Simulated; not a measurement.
# Nd2Fe2Ge4, r2SCAN: a self-consistent calculation at fixed positions

Program: an electronic-structure code (development build), plane waves with its own PAW datasets. The cell is a known structure type with other elements put in, at an estimated volume. It was generated, and needn't be a real material.

## Input

Lengths are in Å, energies in eV and positions fractional. Keys for the starting density, mixing and convergence are left out.

```yaml
crystal:
  lattice:
    - [4.16565895, 0.0, 0.0]
    - [2.08282947, -8.64231011, 0.0]
    - [0.0, 0.0, -4.08791039]
  atoms:
    - { symbol: Nd, position: [0.1043, 0.7914, 0.75] }
    - { symbol: Nd, position: [0.8957, 0.2086, 0.25] }
    - { symbol: Fe, position: [0.7502, 0.4996, 0.75] }
    - { symbol: Fe, position: [0.2498, 0.5004, 0.25] }
    - { symbol: Ge, position: [0.464, 0.072, 0.75] }
    - { symbol: Ge, position: [0.536, 0.928, 0.25] }
    - { symbol: Ge, position: [0.319, 0.362, 0.75] }
    - { symbol: Ge, position: [0.681, 0.638, 0.25] }
kpoints:
  mp_grid: { grid: [5, 2, 5], shift: [0.0, 0.0, 0.0] }
magnetization:
  spin_polarized: false
scf:
  occupations: { method: fermi_dirac, width: 0.0272 }
  lower_state_search: standard
hamiltonian:
  pseudopotentials: { kind: paw }
  xc: r2scan
basis:
  ecutwfc: 500
```

## Result

- Free energy: -40871.1072 eV per cell, -5108.8884 eV per atom (its zero depends on the PAW datasets)
- Energy extrapolated to zero smearing: -40871.0608 eV per cell
- Valence electrons: 116
- k-points at the start of the run: 18
- Spin: not polarised

Electrons near each atom are the smooth valence density's integral over a sphere (radii in Å: Nd 1.40, Fe 1.40, Ge 1.40). The spheres may overlap, only waves up to 11 Å⁻¹ are summed, and the values aren't ionic charges.

| Atom | Electrons |
|---|---|
| Nd 1 | 11.58 |
| Nd 2 | 11.58 |
| Fe 3 | 15.88 |
| Fe 4 | 15.88 |
| Ge 5 | 13.28 |
| Ge 6 | 13.28 |
| Ge 7 | 13.40 |
| Ge 8 | 13.40 |

Long-wave Fourier components of the smooth valence density, as its integral over the cell times exp(-iG·r), in electrons:

| h k l | d, Å | Re | Im |
|---|---|---|---|
| 0 1 0 | 8.642 | -17.5 | 0.00 |
| 0 2 0 | 4.321 | 21.3 | 0.00 |
| 1 0 0 | 4.050 | -17.1 | 0.00 |
| 1 1 0 | 4.050 | -17.1 | 0.00 |
| 0 1 1 | 3.695 | 10.1 | 0.00 |
| 0 1 -1 | 3.695 | -10.1 | 0.00 |
| 1 2 0 | 3.376 | -2.01 | 0.00 |
| 1 -1 0 | 3.376 | -2.00 | 0.00 |
| 0 2 1 | 2.970 | -10.2 | 0.00 |
| 0 2 -1 | 2.970 | 10.2 | 0.00 |
| 0 3 0 | 2.881 | -10.6 | 0.00 |
| 1 1 1 | 2.877 | -6.47 | 0.00 |
| 1 1 -1 | 2.877 | 6.47 | 0.00 |
| 1 0 1 | 2.877 | 6.47 | 0.00 |

This state isn't known to be the ground state.
